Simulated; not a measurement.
# Ba2CoBrO2, r2SCAN: a self-consistent calculation at fixed positions

Program: an electronic-structure code (development build), plane waves with its own PAW datasets. The cell is a known structure type with other elements put in, at an estimated volume. It was generated, and needn't be a real material.

## Input

Lengths are in Å, energies in eV and positions fractional. Keys for the starting density, mixing and convergence are left out.

```yaml
crystal:
  lattice:
    - [4.202981, 0.0, 0.0]
    - [-2.10149, 3.639893, 0.0]
    - [-2.10149, 1.213298, 9.626957]
  atoms:
    - { symbol: Ba, position: [0.7475, 0.2525, 0.2425] }
    - { symbol: Ba, position: [0.2525, 0.7475, 0.7575] }
    - { symbol: Co, position: [0.5, 0.5, 0.5] }
    - { symbol: Br, position: [0.0, 0.0, 0.0] }
    - { symbol: O, position: [0.439, 0.561, 0.317] }
    - { symbol: O, position: [0.561, 0.439, 0.683] }
kpoints:
  mp_grid: { grid: [5, 5, 2], shift: [0.5, 0.5, 0.5] }
magnetization:
  spin_polarized: false
scf:
  occupations: { method: gaussian, width: 0.0489 }
  lower_state_search: "off"
hamiltonian:
  pseudopotentials: { kind: paw }
  xc: r2scan
basis:
  ecutwfc: 500
```

## Result

- Free energy: -20996.8351 eV per cell, -3499.4725 eV per atom (its zero depends on the PAW datasets)
- Energy extrapolated to zero smearing: -20996.8235 eV per cell
- Valence electrons: 56
- k-points at the start of the run: 15
- Spin: not polarised

Electrons near each atom are the smooth valence density's integral over a sphere (radii in Å: Ba 1.40, Co 1.39, Br 1.40, O 0.95). The spheres may overlap, only waves up to 11 Å⁻¹ are summed, and the values aren't ionic charges.

| Atom | Electrons |
|---|---|
| Ba 1 | 7.41 |
| Ba 2 | 7.41 |
| Co 3 | 17.32 |
| Br 4 | 6.16 |
| O 5 | 5.72 |
| O 6 | 5.72 |

Long-wave Fourier components of the smooth valence density, as its integral over the cell times exp(-iG·r), in electrons:

| h k l | d, Å | Re | Im |
|---|---|---|---|
| 0 0 1 | 9.627 | -14.0 | 0.00 |
| 0 0 2 | 4.814 | 0.25 | 0.00 |
| 0 1 0 | 3.611 | -19.2 | 0.00 |
| 1 0 0 | 3.611 | -19.2 | 0.00 |
| 1 -1 -1 | 3.611 | -19.2 | 0.00 |
| 0 1 1 | 3.530 | 15.4 | 0.00 |
| 1 -1 0 | 3.530 | 15.4 | 0.00 |
| 1 0 -1 | 3.530 | 15.4 | 0.00 |
| 0 1 -1 | 3.250 | 24.6 | 0.00 |
| 1 -1 -2 | 3.250 | 24.6 | 0.00 |
| 1 0 1 | 3.250 | 24.6 | 0.00 |
| 0 0 3 | 3.209 | -1.96 | 0.00 |
| 0 1 2 | 3.079 | -7.01 | 0.00 |
| 1 0 -2 | 3.079 | -7.01 | 0.00 |

This state isn't known to be the ground state.
